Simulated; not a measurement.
# F2Ba2O2Pd, r2SCAN with spin-orbit coupling: a self-consistent calculation at fixed positions

Program: an electronic-structure code (development build), plane waves with its own PAW datasets. The cell matches entry 7117865 of the Crystallography Open Database, at 1.015 times its volume per atom.

## Input

Lengths are in Å, energies in eV and positions fractional. Keys for the starting density, mixing and convergence are left out.

```yaml
crystal:
  lattice:
    - [0.0, 4.160417, 0.0]
    - [4.160417, 0.0, 0.0]
    - [2.080209, 2.080209, -7.057926]
  atoms:
    - { symbol: F, position: [0.75, 0.25, 0.5] }
    - { symbol: F, position: [0.25, 0.75, 0.5] }
    - { symbol: Ba, position: [0.3652, 0.3652, 0.2696] }
    - { symbol: Ba, position: [0.6348, 0.6348, 0.7304] }
    - { symbol: O, position: [0.5, 0.0, 0.0] }
    - { symbol: O, position: [0.0, 0.5, 0.0] }
    - { symbol: Pd, position: [0.0, 0.0, 0.0], spin: 1, spin_axis: [0.0, 1.0, 0.0] }
kpoints:
  mp_grid: { grid: [5, 5, 3], shift: [0.5, 0.5, 0.0] }
magnetization:
  noncollinear: true
  spin_orbit: true
scf:
  occupations: { method: methfessel_paxton, width: 0.0259 }
hamiltonian:
  pseudopotentials: { kind: paw_fr }
  xc: r2scan
basis:
  ecutwfc: 500
```

## Result

- Free energy: -21645.4718 eV per cell, -3092.2103 eV per atom (its zero depends on the PAW datasets)
- Energy extrapolated to zero smearing: -21645.4717 eV per cell
- Valence electrons: 64
- k-points at the start of the run: 38
- Spin: spinor wavefunctions
- Total spin moment of the cell: about (0.0, 0.3, 0.0) μB

Electrons near each atom are the smooth valence density's integral over a sphere (radii in Å: F 0.96, Ba 1.40, O 0.95, Pd 1.40). The spheres may overlap, only waves up to 11 Å⁻¹ are summed, and the values aren't ionic charges. The spin moments are the program's own, under a smooth weight round each atom that overlaps its neighbours', so an atom can show some of a neighbour's spin and they needn't add up to the total.

| Atom | Electrons | Spin moment (x, y, z), μB |
|---|---|---|
| F 1 | 6.74 | 0.00, 0.00, 0.00 |
| F 2 | 6.74 | 0.00, 0.00, 0.00 |
| Ba 3 | 7.39 | 0.00, 0.00, 0.00 |
| Ba 4 | 7.39 | 0.00, 0.00, 0.00 |
| O 5 | 5.65 | 0.00, 0.06, 0.00 |
| O 6 | 5.65 | 0.00, 0.05, 0.00 |
| Pd 7 | 17.35 | 0.00, 0.18, 0.00 |

Long-wave Fourier components of the smooth valence density, as its integral over the cell times exp(-iG·r), in electrons:

| h k l | d, Å | Re | Im |
|---|---|---|---|
| 0 0 1 | 7.058 | 12.5 | 0.00 |
| 0 1 0 | 3.991 | 6.80 | 0.00 |
| 0 1 1 | 3.991 | 6.80 | 0.00 |
| 1 0 0 | 3.991 | 6.81 | 0.00 |
| 1 0 1 | 3.991 | 6.81 | 0.00 |
| 0 0 2 | 3.529 | 26.1 | 0.00 |
| 0 1 2 | 3.117 | 18.0 | 0.00 |
| 0 1 -1 | 3.117 | 18.0 | 0.00 |
| 1 0 2 | 3.117 | 18.0 | 0.00 |
| 1 0 -1 | 3.117 | 18.0 | 0.00 |
| 1 1 1 | 2.942 | -1.88 | 0.00 |
| 1 -1 0 | 2.942 | -1.88 | 0.00 |
| 1 1 0 | 2.715 | 12.1 | 0.00 |
| 1 1 2 | 2.715 | 12.1 | 0.00 |

This state isn't known to be the ground state.
